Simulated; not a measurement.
# LaPd2P2, r2SCAN: a self-consistent calculation at fixed positions

Program: an electronic-structure code (development build), plane waves with its own PAW datasets. The cell is a known structure type with other elements put in, then strained and with its atoms displaced. It was generated, and needn't be a real material.

## Input

Lengths are in Å, energies in eV and positions fractional. Keys for the starting density, mixing and convergence are left out.

```yaml
crystal:
  lattice:
    - [0.020723, 4.2997, 0.014736]
    - [4.297637, 0.020723, 0.01506]
    - [2.141815, 2.143221, -4.987767]
  atoms:
    - { symbol: La, position: [0.921935, 0.978871, 0.050067] }
    - { symbol: Pd, position: [0.772484, 0.279783, 0.509222] }
    - { symbol: Pd, position: [0.210825, 0.731965, 0.51883] }
    - { symbol: P, position: [0.379126, 0.369106, 0.241023] }
    - { symbol: P, position: [0.601907, 0.672997, 0.727375] }
kpoints:
  mp_grid: { grid: [5, 5, 4], shift: [0.0, 0.0, 0.5] }
magnetization:
  spin_polarized: false
scf:
  occupations: { method: gaussian, width: 0.1025 }
  lower_state_search: "off"
hamiltonian:
  pseudopotentials: { kind: paw }
  xc: r2scan
basis:
  ecutwfc: 500
```

## Result

- Free energy: -21759.4063 eV per cell, -4351.8813 eV per atom (its zero depends on the PAW datasets)
- Energy extrapolated to zero smearing: -21759.4022 eV per cell
- Valence electrons: 57
- k-points at the start of the run: 50
- Spin: not polarised

Electrons near each atom are the smooth valence density's integral over a sphere (radii in Å: La 1.40, Pd 1.40, P 1.39). The spheres may overlap, only waves up to 11 Å⁻¹ are summed, and the values aren't ionic charges.

| Atom | Electrons |
|---|---|
| La 1 | 8.18 |
| Pd 2 | 17.56 |
| Pd 3 | 17.55 |
| P 4 | 4.63 |
| P 5 | 4.79 |

Long-wave Fourier components of the smooth valence density, as the integral over the cell of the density times exp(-iG·r), in electrons:

| h k l | d, Å | Re | Im |
|---|---|---|---|
| 0 0 1 | 5.003 | -23.7 | 0.39 |
| 1 0 0 | 3.960 | 6.24 | 2.81 |
| 0 1 0 | 3.958 | -1.57 | 1.35 |
| 1 0 1 | 3.941 | -2.13 | 0.69 |
| 0 1 1 | 3.939 | 4.63 | -1.32 |
| 1 1 1 | 3.054 | -15.0 | 3.00 |
| 1 -1 0 | 3.025 | -16.3 | -0.03 |
| 1 0 -1 | 2.644 | -0.80 | 1.48 |
| 0 1 -1 | 2.644 | 8.62 | 1.02 |
| 1 0 2 | 2.627 | 7.71 | -0.23 |
| 0 1 2 | 2.626 | 2.41 | -0.94 |
| 1 1 0 | 2.618 | 21.8 | 2.08 |
| 1 1 2 | 2.595 | 22.4 | -3.21 |
| 1 -1 1 | 2.589 | 22.7 | -0.08 |

This state isn't known to be the ground state.
